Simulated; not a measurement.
# Tl2Na6, a composed functional: a self-consistent calculation at fixed positions

Program: an electronic-structure code (development build), plane waves with its own PAW datasets. The cell is a known structure type with other elements put in, at an estimated volume. It was generated, and needn't be a real material.

## Input

Lengths are in Å, energies in eV and positions fractional. Keys for the starting density, mixing and convergence are left out.

```yaml
crystal:
  lattice:
    - [2.704136, 4.683696, 0.0]
    - [-2.704136, 4.683696, 0.0]
    - [0.0, 0.0, 9.570837]
  atoms:
    - { symbol: Tl, position: [0.3333, 0.3334, 0.25] }
    - { symbol: Tl, position: [0.6666, 0.6667, 0.75] }
    - { symbol: Na, position: [0.0, 0.0, 0.25] }
    - { symbol: Na, position: [0.0, 0.0, 0.75] }
    - { symbol: Na, position: [0.3333, 0.3334, 0.583] }
    - { symbol: Na, position: [0.6666, 0.6667, 0.083] }
    - { symbol: Na, position: [0.3333, 0.3334, 0.917] }
    - { symbol: Na, position: [0.6667, 0.6667, 0.417] }
kpoints:
  mp_grid: { grid: [3, 3, 1], shift: [0, 0, 0] }
magnetization:
  spin_polarized: false
scf:
  occupations: { method: fermi_dirac }
hamiltonian:
  pseudopotentials: { kind: paw }
  xc:
    exchange: pbe
    correlation: pbe
    exx: { coeff: 0.303, omega: 0.217 }
basis:
  ecutwfc: 420
```

## Result

The hybrid ran on the mesh above. Its free energy and density were then corrected to a 4×4×2 mesh, by adding the change that a PBE run showed between the two meshes.

- Free energy: -31816.6851 eV per cell, -3977.0856 eV per atom (its zero depends on the PAW datasets)
- Valence electrons: 80
- k-points at the start of the run: 5
- Spin: not polarised

Electrons near each atom are the smooth valence density's integral over a sphere (radii in Å: Tl 1.40, Na 1.40). The spheres may overlap, only waves up to 11 Å⁻¹ are summed, and the values aren't ionic charges.

| Atom | Electrons |
|---|---|
| Tl 1 | 11.29 |
| Tl 2 | 11.29 |
| Na 3 | 8.30 |
| Na 4 | 8.30 |
| Na 5 | 8.26 |
| Na 6 | 8.26 |
| Na 7 | 8.26 |
| Na 8 | 8.26 |

Long-wave Fourier components of the smooth valence density, as its integral over the cell times exp(-iG·r), in electrons:

| h k l | d, Å | Re | Im |
|---|---|---|---|
| 0 0 2 | 4.785 | -19.9 | 0.00 |
| 0 1 0 | 4.684 | -9.84 | 0.01 |
| 1 0 0 | 4.684 | -9.83 | -0.01 |
| 1 1 0 | 4.684 | -9.83 | 0.00 |
| 0 1 1 | 4.207 | -3.10 | 0.00 |
| 0 1 -1 | 4.207 | 3.10 | 0.00 |
| 1 0 1 | 4.207 | -3.11 | -0.01 |
| 1 0 -1 | 4.207 | 3.10 | 0.00 |
| 1 1 1 | 4.207 | 3.11 | 0.00 |
| 1 1 -1 | 4.207 | -3.10 | 0.00 |
| 0 1 2 | 3.347 | -13.1 | 0.00 |
| 0 1 -2 | 3.347 | -13.1 | 0.00 |
| 1 0 2 | 3.347 | -13.1 | 0.00 |
| 1 0 -2 | 3.347 | -13.1 | 0.00 |

This state isn't known to be the ground state.
